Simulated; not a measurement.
# Mn2Mo2O8, r2SCAN: a self-consistent calculation at fixed positions

Program: an electronic-structure code (development build), plane waves with its own PAW datasets. The cell is a known structure type with other elements put in, at an estimated volume. It was generated, and needn't be a real material.

## Input

Lengths are in Å, energies in eV and positions fractional. Keys for the starting density, mixing and convergence are left out.

```yaml
crystal:
  lattice:
    - [4.838841, 0.0, 0.0]
    - [0.0, 5.770844, 0.0]
    - [-0.099542, 0.0, 5.00215]
  atoms:
    - { symbol: Mn, position: [0.5, 0.6856, 0.25] }
    - { symbol: Mn, position: [0.5, 0.3144, 0.75] }
    - { symbol: Mo, position: [0.0, 0.18, 0.25] }
    - { symbol: Mo, position: [0.0, 0.82, 0.75] }
    - { symbol: O, position: [0.211, 0.102, 0.943] }
    - { symbol: O, position: [0.789, 0.102, 0.557] }
    - { symbol: O, position: [0.789, 0.898, 0.057] }
    - { symbol: O, position: [0.211, 0.898, 0.443] }
    - { symbol: O, position: [0.25, 0.374, 0.393] }
    - { symbol: O, position: [0.75, 0.374, 0.107] }
    - { symbol: O, position: [0.75, 0.626, 0.607] }
    - { symbol: O, position: [0.25, 0.626, 0.893] }
kpoints:
  mp_grid: { grid: [4, 3, 4], shift: [0.5, 0.0, 0.5] }
magnetization:
  spin_polarized: false
scf:
  occupations: { method: fermi_dirac, width: 0.1298 }
  lower_state_search: "off"
hamiltonian:
  pseudopotentials: { kind: paw }
  xc: r2scan
basis:
  ecutwfc: 500
```

## Result

- Free energy: -22289.6376 eV per cell, -1857.4698 eV per atom (its zero depends on the PAW datasets)
- Energy extrapolated to zero smearing: -22289.3208 eV per cell
- Valence electrons: 106
- k-points at the start of the run: 16
- Spin: not polarised

Electrons near each atom are the smooth valence density's integral over a sphere (radii in Å: Mn 1.40, Mo 1.40, O 0.95). The spheres may overlap, only waves up to 11 Å⁻¹ are summed, and the values aren't ionic charges.

| Atom | Electrons |
|---|---|
| Mn 1 | 14.12 |
| Mn 2 | 14.12 |
| Mo 3 | 13.81 |
| Mo 4 | 13.81 |
| O 5 | 5.75 |
| O 6 | 5.75 |
| O 7 | 5.75 |
| O 8 | 5.75 |
| O 9 | 5.74 |
| O 10 | 5.74 |
| O 11 | 5.74 |
| O 12 | 5.74 |

Long-wave Fourier components of the smooth valence density, as its integral over the cell times exp(-iG·r), in electrons:

| h k l | d, Å | Re | Im |
|---|---|---|---|
| 0 1 0 | 5.771 | 1.55 | 0.00 |
| 1 0 0 | 4.838 | 1.05 | 0.00 |
| 0 1 1 | 3.780 | 0.16 | 0.00 |
| 0 1 -1 | 3.780 | -0.16 | 0.00 |
| 1 1 0 | 3.707 | 20.4 | 0.00 |
| 1 -1 0 | 3.707 | 20.4 | 0.00 |
| 1 1 -1 | 3.001 | 31.6 | 0.00 |
| 1 -1 -1 | 3.001 | -31.6 | 0.00 |
| 1 1 1 | 2.957 | -30.9 | 0.00 |
| 1 -1 1 | 2.957 | 30.9 | 0.00 |
| 0 2 0 | 2.885 | -18.4 | 0.00 |
| 0 0 2 | 2.501 | -15.2 | 0.00 |
| 0 2 1 | 2.499 | -7.70 | 0.00 |
| 0 2 -1 | 2.499 | 7.70 | 0.00 |

This state isn't known to be the ground state.
